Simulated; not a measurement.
# Cu6S6, RPBE: a self-consistent calculation at fixed positions

Program: an electronic-structure code (development build), plane waves with its own PAW datasets. The cell matches entry 9009723 of the Crystallography Open Database, at 1.022 times its volume per atom.

## Input

Lengths are in Å, energies in eV and positions fractional. Keys for the starting density, mixing and convergence are left out.

```yaml
crystal:
  lattice:
    - [1.911536, 3.310875, 0.0]
    - [-1.911536, 3.310875, 0.0]
    - [0.0, 0.0, 16.498832]
  atoms:
    - { symbol: Cu, position: [0.33333, 0.33334, 0.75] }
    - { symbol: Cu, position: [0.66666, 0.66667, 0.25] }
    - { symbol: Cu, position: [0.33333, 0.33334, 0.10724] }
    - { symbol: Cu, position: [0.66666, 0.66667, 0.60724] }
    - { symbol: Cu, position: [0.33333, 0.33334, 0.39276] }
    - { symbol: Cu, position: [0.66667, 0.66667, 0.89276] }
    - { symbol: S, position: [0.33333, 0.33334, 0.25] }
    - { symbol: S, position: [0.66666, 0.66667, 0.75] }
    - { symbol: S, position: [0.0, 0.0, 0.0637] }
    - { symbol: S, position: [0.0, 0.0, 0.5637] }
    - { symbol: S, position: [0.0, 0.0, 0.4363] }
    - { symbol: S, position: [0.0, 0.0, 0.9363] }
kpoints:
  mp_grid: { grid: [5, 5, 2], shift: [0.0, 0.0, 0.0] }
magnetization:
  spin_polarized: false
scf:
  occupations: { method: fermi_dirac, width: 0.0141 }
  lower_state_search: "off"
hamiltonian:
  pseudopotentials: { kind: paw }
  xc: rpbe
basis:
  ecutwfc: 420
```

## Result

- Free energy: -45217.6590 eV per cell, -3768.1382 eV per atom (its zero depends on the PAW datasets)
- Energy extrapolated to zero smearing: -45217.6560 eV per cell
- Valence electrons: 150
- k-points at the start of the run: 10
- Spin: not polarised

Electrons near each atom are the smooth valence density's integral over a sphere (radii in Å: Cu 1.40, S 1.32). The spheres may overlap, only waves up to 11 Å⁻¹ are summed, and the values aren't ionic charges.

| Atom | Electrons |
|---|---|
| Cu 1 | 18.84 |
| Cu 2 | 18.84 |
| Cu 3 | 18.69 |
| Cu 4 | 18.69 |
| Cu 5 | 18.69 |
| Cu 6 | 18.69 |
| S 7 | 5.60 |
| S 8 | 5.60 |
| S 9 | 5.50 |
| S 10 | 5.50 |
| S 11 | 5.50 |
| S 12 | 5.50 |

Long-wave Fourier components of the smooth valence density, as its integral over the cell times exp(-iG·r), in electrons:

| h k l | d, Å | Re | Im |
|---|---|---|---|
| 0 0 2 | 8.249 | -16.2 | 0.00 |
| 0 0 4 | 4.125 | -18.9 | 0.00 |
| 1 0 0 | 3.311 | -36.7 | 0.00 |
| 0 1 0 | 3.311 | -36.7 | 0.00 |
| 1 1 0 | 3.311 | -36.7 | 0.00 |
| 1 0 1 | 3.246 | -11.6 | 0.00 |
| 1 0 -1 | 3.246 | 11.6 | 0.00 |
| 0 1 1 | 3.246 | -11.6 | 0.00 |
| 0 1 -1 | 3.246 | 11.6 | 0.00 |
| 1 1 1 | 3.246 | 11.6 | 0.00 |
| 1 1 -1 | 3.246 | -11.6 | 0.00 |
| 1 0 2 | 3.073 | 18.3 | 0.00 |
| 1 0 -2 | 3.073 | 18.3 | 0.00 |
| 0 1 2 | 3.073 | 18.3 | 0.00 |

This state isn't known to be the ground state.
